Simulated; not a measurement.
# Ru4S8, r2SCAN: a self-consistent calculation at fixed positions

Program: an electronic-structure code (development build), plane waves with its own PAW datasets. The cell matches entry 9016356 of the Crystallography Open Database, at 1.044 times its volume per atom.

## Input

Lengths are in Å, energies in eV and positions fractional. Keys for the starting density, mixing and convergence are left out.

```yaml
crystal:
  lattice:
    - [5.692315, 0.0, 0.0]
    - [0.0, 5.692315, 0.0]
    - [0.0, 0.0, 5.692315]
  atoms:
    - { symbol: Ru, position: [0.0, 0.0, 0.0] }
    - { symbol: Ru, position: [0.5, 0.0, 0.5] }
    - { symbol: Ru, position: [0.5, 0.5, 0.0] }
    - { symbol: Ru, position: [0.0, 0.5, 0.5] }
    - { symbol: S, position: [0.38831, 0.38831, 0.38831] }
    - { symbol: S, position: [0.11169, 0.61169, 0.88831] }
    - { symbol: S, position: [0.88831, 0.11169, 0.61169] }
    - { symbol: S, position: [0.61169, 0.88831, 0.11169] }
    - { symbol: S, position: [0.61169, 0.61169, 0.61169] }
    - { symbol: S, position: [0.88831, 0.38831, 0.11169] }
    - { symbol: S, position: [0.11169, 0.88831, 0.38831] }
    - { symbol: S, position: [0.38831, 0.11169, 0.88831] }
kpoints:
  mp_grid: { grid: [3, 3, 3], shift: [0.5, 0.5, 0.5] }
magnetization:
  spin_polarized: false
scf:
  occupations: { method: fermi_dirac, width: 0.0157 }
  lower_state_search: "off"
hamiltonian:
  pseudopotentials: { kind: paw }
  xc: r2scan
basis:
  ecutwfc: 500
```

## Result

- Free energy: -30817.6918 eV per cell, -2568.1410 eV per atom (its zero depends on the PAW datasets)
- Energy extrapolated to zero smearing: -30817.6918 eV per cell
- Valence electrons: 112
- k-points at the start of the run: 4
- Spin: not polarised

Electrons near each atom are the smooth valence density's integral over a sphere (radii in Å: Ru 1.40, S 1.32). The spheres may overlap, only waves up to 11 Å⁻¹ are summed, and the values aren't ionic charges.

| Atom | Electrons |
|---|---|
| Ru 1 | 15.44 |
| Ru 2 | 15.44 |
| Ru 3 | 15.44 |
| Ru 4 | 15.44 |
| S 5 | 5.58 |
| S 6 | 5.58 |
| S 7 | 5.58 |
| S 8 | 5.58 |
| S 9 | 5.58 |
| S 10 | 5.58 |
| S 11 | 5.58 |
| S 12 | 5.58 |

Long-wave Fourier components of the smooth valence density, as its integral over the cell times exp(-iG·r), in electrons:

| h k l | d, Å | Re | Im |
|---|---|---|---|
| 1 1 1 | 3.287 | 31.4 | 0.00 |
| 1 1 -1 | 3.287 | 31.4 | 0.00 |
| 1 -1 1 | 3.287 | 31.4 | 0.00 |
| 1 -1 -1 | 3.287 | 31.4 | 0.00 |
| 0 0 2 | 2.846 | 39.9 | 0.00 |
| 0 2 0 | 2.846 | 39.9 | 0.00 |
| 2 0 0 | 2.846 | 39.9 | 0.00 |
| 0 2 1 | 2.546 | 9.18 | 0.00 |
| 0 2 -1 | 2.546 | -9.18 | 0.00 |
| 1 0 2 | 2.546 | 9.18 | 0.00 |
| 1 0 -2 | 2.546 | -9.18 | 0.00 |
| 2 1 0 | 2.546 | 9.18 | 0.00 |
| 2 -1 0 | 2.546 | -9.18 | 0.00 |
| 1 1 2 | 2.324 | -5.61 | 0.00 |

This state isn't known to be the ground state.
